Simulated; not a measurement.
# Ta3Sb3Co4V2Ga2, PBE: a self-consistent calculation at fixed positions

Program: an electronic-structure code (development build), plane waves with its own PAW datasets. The cell is a stack of two films. It was generated, and needn't be a real material.

## Input

Lengths are in Å, energies in eV and positions fractional. Keys for the starting density, mixing and convergence are left out.

```yaml
crystal:
  lattice:
    - [4.081197, 0.048877, -0.018467]
    - [2.082928, 3.457226, 0.034278]
    - [-0.07778, 0.211616, 16.027171]
  atoms:
    - { symbol: Ta, position: [0.41413, 0.984233, 0.132443] }
    - { symbol: Ta, position: [0.760944, 0.376219, 0.317129] }
    - { symbol: Ta, position: [0.06727, 0.70327, 0.504622] }
    - { symbol: Sb, position: [0.733673, 0.373286, 0.062641] }
    - { symbol: Sb, position: [0.070677, 0.671047, 0.234275] }
    - { symbol: Sb, position: [0.360981, 0.046576, 0.405496] }
    - { symbol: Co, position: [0.215195, 0.147334, 0.585971] }
    - { symbol: Co, position: [0.546005, 0.496206, 0.802593] }
    - { symbol: Co, position: [0.890531, 0.800645, 0.688243] }
    - { symbol: Co, position: [0.234104, 0.125883, 0.891912] }
    - { symbol: V, position: [0.560623, 0.520127, 0.634971] }
    - { symbol: V, position: [0.860996, 0.843383, 0.83603] }
    - { symbol: Ga, position: [0.287729, 0.110054, 0.740848] }
    - { symbol: Ga, position: [0.558277, 0.513769, 0.936465] }
kpoints:
  mp_grid: { grid: [5, 5, 2], shift: [0.0, 0.0, 0.5] }
magnetization:
  spin_polarized: false
scf:
  occupations: { method: methfessel_paxton, width: 0.0497 }
  lower_state_search: "off"
hamiltonian:
  pseudopotentials: { kind: paw }
  xc: pbe
basis:
  ecutwfc: 420
```

## Result

- Free energy: -83137.7196 eV per cell, -5938.4085 eV per atom (its zero depends on the PAW datasets)
- Energy extrapolated to zero smearing: -83137.7201 eV per cell
- Valence electrons: 204
- k-points at the start of the run: 25
- Spin: not polarised

Electrons near each atom are the smooth valence density's integral over a sphere (radii in Å: Ta 1.40, Sb 1.40, Co 1.39, V 1.40, Ga 1.40). The spheres may overlap, only waves up to 11 Å⁻¹ are summed, and the values aren't ionic charges.

| Atom | Electrons |
|---|---|
| Ta 1 | 11.45 |
| Ta 2 | 11.47 |
| Ta 3 | 11.21 |
| Sb 4 | 13.91 |
| Sb 5 | 13.58 |
| Sb 6 | 13.58 |
| Co 7 | 17.17 |
| Co 8 | 17.34 |
| Co 9 | 17.05 |
| Co 10 | 17.07 |
| V 11 | 12.51 |
| V 12 | 12.62 |
| Ga 13 | 12.73 |
| Ga 14 | 13.07 |

Long-wave Fourier components of the smooth valence density, as its integral over the cell times exp(-iG·r), in electrons:

| h k l | d, Å | Re | Im |
|---|---|---|---|
| 0 0 1 | 16.023 | 0.47 | 39.9 |
| 0 0 2 | 8.011 | -19.9 | 2.88 |
| 0 0 3 | 5.341 | -5.63 | 6.89 |
| 0 0 4 | 4.006 | -21.2 | -5.86 |
| 1 1 0 | 3.545 | -4.08 | -22.3 |
| 1 0 0 | 3.470 | -9.82 | -11.2 |
| 1 1 1 | 3.465 | 18.0 | -10.3 |
| 1 1 -1 | 3.458 | 13.4 | -9.25 |
| 0 1 0 | 3.431 | -0.13 | -3.01 |
| 1 0 -1 | 3.406 | -18.1 | 24.1 |
| 1 0 1 | 3.376 | -12.8 | 8.36 |
| 0 1 1 | 3.373 | -13.0 | -2.63 |
| 0 1 -1 | 3.337 | -9.76 | -10.4 |
| 1 1 2 | 3.248 | 7.69 | -13.7 |

This state isn't known to be the ground state.
